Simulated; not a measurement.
# Ca2Mg4, PBE: a self-consistent calculation at fixed positions

Program: an electronic-structure code (development build), plane waves with its own PAW datasets. The cell is a known structure type with other elements put in, at an estimated volume. It was generated, and needn't be a real material.

## Input

Lengths are in Å, energies in eV and positions fractional. Keys for the starting density, mixing and convergence are left out.

```yaml
crystal:
  lattice:
    - [0.0, 4.188798, 4.188798]
    - [4.188798, 0.0, 4.188798]
    - [4.188798, 4.188798, 0.0]
  atoms:
    - { symbol: Ca, position: [0.0, 0.0, 0.0] }
    - { symbol: Ca, position: [0.25, 0.25, 0.25] }
    - { symbol: Mg, position: [0.625, 0.625, 0.625] }
    - { symbol: Mg, position: [0.125, 0.625, 0.625] }
    - { symbol: Mg, position: [0.625, 0.625, 0.125] }
    - { symbol: Mg, position: [0.625, 0.125, 0.625] }
kpoints:
  mp_grid: { grid: [4, 4, 4], shift: [0.0, 0.0, 0.0] }
magnetization:
  spin_polarized: false
scf:
  occupations: { method: fermi_dirac }
  lower_state_search: "off"
hamiltonian:
  pseudopotentials: { kind: paw }
  xc: pbe
basis:
  ecutwfc: 420
```

## Result

- Free energy: -11329.3034 eV per cell, -1888.2172 eV per atom (its zero depends on the PAW datasets)
- Energy extrapolated to zero smearing: -11329.2177 eV per cell
- Valence electrons: 60
- k-points at the start of the run: 8
- Spin: not polarised

Electrons near each atom are the smooth valence density's integral over a sphere (radii in Å: Ca 1.40, Mg 1.40). The spheres may overlap, only waves up to 11 Å⁻¹ are summed, and the values aren't ionic charges.

| Atom | Electrons |
|---|---|
| Ca 1 | 8.42 |
| Ca 2 | 8.42 |
| Mg 3 | 9.00 |
| Mg 4 | 9.00 |
| Mg 5 | 9.00 |
| Mg 6 | 9.00 |

Long-wave Fourier components of the smooth valence density, as its integral over the cell times exp(-iG·r), in electrons:

| h k l | d, Å | Re | Im |
|---|---|---|---|
| 0 0 1 | 4.837 | -4.42 | 4.42 |
| 0 1 0 | 4.837 | -4.42 | 4.42 |
| 1 0 0 | 4.837 | -4.42 | 4.42 |
| 1 1 1 | 4.837 | -4.42 | -4.42 |
| 1 2 1 | 2.962 | 11.0 | 0.00 |
| 2 1 1 | 2.962 | 11.0 | 0.00 |
| 0 1 -1 | 2.962 | 11.0 | 0.00 |
| 1 0 -1 | 2.962 | 11.0 | 0.00 |
| 1 1 2 | 2.962 | 11.0 | 0.00 |
| 1 -1 0 | 2.962 | 11.0 | 0.00 |
| 0 1 2 | 2.526 | 14.0 | 14.0 |
| 0 2 1 | 2.526 | 14.0 | 14.0 |
| 1 0 2 | 2.526 | 14.0 | 14.0 |
| 1 2 2 | 2.526 | 14.0 | -14.0 |

This state isn't known to be the ground state.
